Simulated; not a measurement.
# Cr2Fe2O6, PBE +U: a self-consistent calculation at fixed positions

Program: an electronic-structure code (development build), plane waves with its own PAW datasets. The cell matches entry 2107479 of the Crystallography Open Database, at 1.004 times its volume per atom.

## Input

Lengths are in Å, energies in eV and positions fractional. Keys for the starting density, mixing and convergence are left out.

```yaml
crystal:
  lattice:
    - [2.54161407, 1.4673979, 4.65973926]
    - [-2.54161407, 1.4673979, 4.65973926]
    - [0.0, -2.93480582, 4.65973926]
  atoms:
    - { symbol: Cr, position: [0.35412, 0.35412, 0.35412], spin: 3.0 }
    - { symbol: Cr, position: [0.64588, 0.64588, 0.64588], spin: 3.0 }
    - { symbol: Fe, position: [0.14523, 0.14523, 0.14523], spin: -4.0 }
    - { symbol: Fe, position: [0.85477, 0.85477, 0.85477], spin: -4.0 }
    - { symbol: O, position: [0.55162, 0.93892, 0.26852], spin: 0.0 }
    - { symbol: O, position: [0.26852, 0.55162, 0.93892], spin: 0.0 }
    - { symbol: O, position: [0.93892, 0.26852, 0.55162], spin: 0.0 }
    - { symbol: O, position: [0.44838, 0.06108, 0.73148], spin: 0.0 }
    - { symbol: O, position: [0.73148, 0.44838, 0.06108], spin: 0.0 }
    - { symbol: O, position: [0.06108, 0.73148, 0.44838], spin: 0.0 }
kpoints:
  mp_grid: { grid: [4, 4, 4], shift: [0.5, 0.5, 0.5] }
magnetization:
  spin_polarized: true
scf:
  occupations: { method: fermi_dirac, width: 0.0147 }
hamiltonian:
  pseudopotentials: { kind: paw }
  xc: pbe
  hubbard:
    projectors: all-electron-ortho-atomic
    sites:
      - { species: Cr, l: d, u_eff: 6.41 }
      - { species: Fe, l: d, u_eff: 4.82 }
basis:
  ecutwfc: 420
```

## Result

- Free energy: -19110.7704 eV per cell, -1911.0770 eV per atom (its zero depends on the PAW datasets)
- Energy extrapolated to zero smearing: -19110.7704 eV per cell
- Valence electrons: 96
- k-points at the start of the run: 12
- Spin: collinear
- Total spin moment of the cell: about -4.0 μB

Electrons near each atom are the smooth valence density's integral over a sphere (radii in Å: Cr 1.40, Fe 1.40, O 0.95). The spheres may overlap, only waves up to 11 Å⁻¹ are summed, and the values aren't ionic charges. The spin moments are the program's own, from other spheres that don't overlap.

| Atom | Electrons | Spin moment, μB |
|---|---|---|
| Cr 1 | 14.05 | 2.37 |
| Cr 2 | 14.05 | 2.37 |
| Fe 3 | 15.37 | -3.92 |
| Fe 4 | 15.37 | -3.92 |
| O 5 | 5.75 | -0.22 |
| O 6 | 5.75 | -0.22 |
| O 7 | 5.75 | -0.22 |
| O 8 | 5.75 | -0.22 |
| O 9 | 5.75 | -0.22 |
| O 10 | 5.75 | -0.22 |

Long-wave Fourier components of the smooth valence density, as the integral over the cell of the density times exp(-iG·r), in electrons:

| h k l | d, Å | Re | Im |
|---|---|---|---|
| 1 1 1 | 4.660 | -1.67 | 0.00 |
| 0 1 0 | 4.199 | 1.02 | 0.00 |
| 0 0 1 | 4.199 | 1.02 | 0.00 |
| 1 0 0 | 4.199 | 1.02 | 0.00 |
| 0 1 1 | 3.725 | -14.6 | 0.00 |
| 1 1 0 | 3.725 | -14.6 | 0.00 |
| 1 0 1 | 3.725 | -14.6 | 0.00 |
| 1 2 1 | 2.737 | -30.9 | 0.00 |
| 1 1 2 | 2.737 | -30.9 | 0.00 |
| 2 1 1 | 2.737 | -30.9 | 0.00 |
| 0 1 -1 | 2.542 | 25.1 | 0.00 |
| 1 0 -1 | 2.542 | 25.1 | 0.00 |
| 1 -1 0 | 2.542 | 25.1 | 0.00 |
| 2 2 1 | 2.360 | -0.09 | 0.00 |

This state isn't known to be the ground state.
